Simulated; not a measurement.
# Si4Cu4Lu4, a composed functional: a self-consistent calculation at fixed positions

Program: an electronic-structure code (development build), plane waves with its own PAW datasets. The cell is strained, with displaced atoms. It was generated, and needn't be a real material.

## Input

Lengths are in Å, energies in eV and positions fractional. Keys for the starting density, mixing and convergence are left out.

```yaml
crystal:
  lattice:
    - [6.110223, 3.430642, 0.221959]
    - [-2.131012, 3.593923, 0.011466]
    - [2.169008, 3.63843, 7.064426]
  atoms:
    - { symbol: Si, position: [0.274074, 0.616048, 0.764729] }
    - { symbol: Si, position: [0.801127, 0.126882, 0.749405] }
    - { symbol: Si, position: [0.208468, 0.873742, 0.261687] }
    - { symbol: Si, position: [0.706203, 0.354429, 0.266373] }
    - { symbol: Cu, position: [0.050559, 0.366277, 0.250319] }
    - { symbol: Cu, position: [0.547919, 0.901388, 0.245846] }
    - { symbol: Cu, position: [0.476505, 0.13505, 0.738114] }
    - { symbol: Cu, position: [0.960067, 0.643941, 0.73814] }
    - { symbol: Lu, position: [0.982358, 0.001865, 0.996256] }
    - { symbol: Lu, position: [0.516663, 0.496183, 0.993698] }
    - { symbol: Lu, position: [0.247225, 0.251158, 0.509785] }
    - { symbol: Lu, position: [0.7507, 0.741669, 0.501779] }
kpoints:
  mp_grid: { grid: [3, 5, 3], shift: [0.5, 0.5, 0.0] }
magnetization:
  spin_polarized: false
scf:
  occupations: { method: gaussian, width: 0.0614 }
  lower_state_search: "off"
hamiltonian:
  pseudopotentials: { kind: paw }
  xc: { exchange: rpw86, correlation: vwn5 }
basis:
  ecutwfc: 420
```

## Result

- Free energy: -88941.0721 eV per cell, -7411.7560 eV per atom (its zero depends on the PAW datasets)
- Energy extrapolated to zero smearing: -88941.0685 eV per cell
- Valence electrons: 192
- k-points at the start of the run: 23
- Spin: not polarised

Electrons near each atom are the smooth valence density's integral over a sphere (radii in Å: Si 1.40, Cu 1.40, Lu 1.40). The spheres may overlap, only waves up to 11 Å⁻¹ are summed, and the values aren't ionic charges.

| Atom | Electrons |
|---|---|
| Si 1 | 3.63 |
| Si 2 | 3.76 |
| Si 3 | 3.62 |
| Si 4 | 3.70 |
| Cu 5 | 18.87 |
| Cu 6 | 18.96 |
| Cu 7 | 18.86 |
| Cu 8 | 19.02 |
| Lu 9 | 22.99 |
| Lu 10 | 22.93 |
| Lu 11 | 22.99 |
| Lu 12 | 22.98 |

Long-wave Fourier components of the smooth valence density, as the integral over the cell of the density times exp(-iG·r), in electrons:

| h k l | d, Å | Re | Im |
|---|---|---|---|
| 0 0 1 | 6.937 | -2.52 | 3.02 |
| 1 0 1 | 6.411 | -1.96 | 4.39 |
| 1 0 0 | 6.093 | 0.49 | 6.19 |
| 0 1 1 | 4.007 | -0.89 | -2.60 |
| 0 1 0 | 3.992 | 2.02 | -3.12 |
| 1 0 2 | 3.975 | -0.93 | 3.28 |
| 1 0 -1 | 3.750 | 0.14 | 4.12 |
| 1 -1 0 | 3.625 | 40.9 | -1.26 |
| 1 1 1 | 3.549 | 40.6 | 3.83 |
| 2 0 1 | 3.498 | 38.8 | 2.64 |
| 0 0 2 | 3.469 | 5.94 | -4.79 |
| 1 -1 1 | 3.249 | 48.1 | 6.64 |
| 1 1 2 | 3.209 | 48.2 | 2.27 |
| 2 0 2 | 3.205 | -46.1 | 5.27 |

This state isn't known to be the ground state.
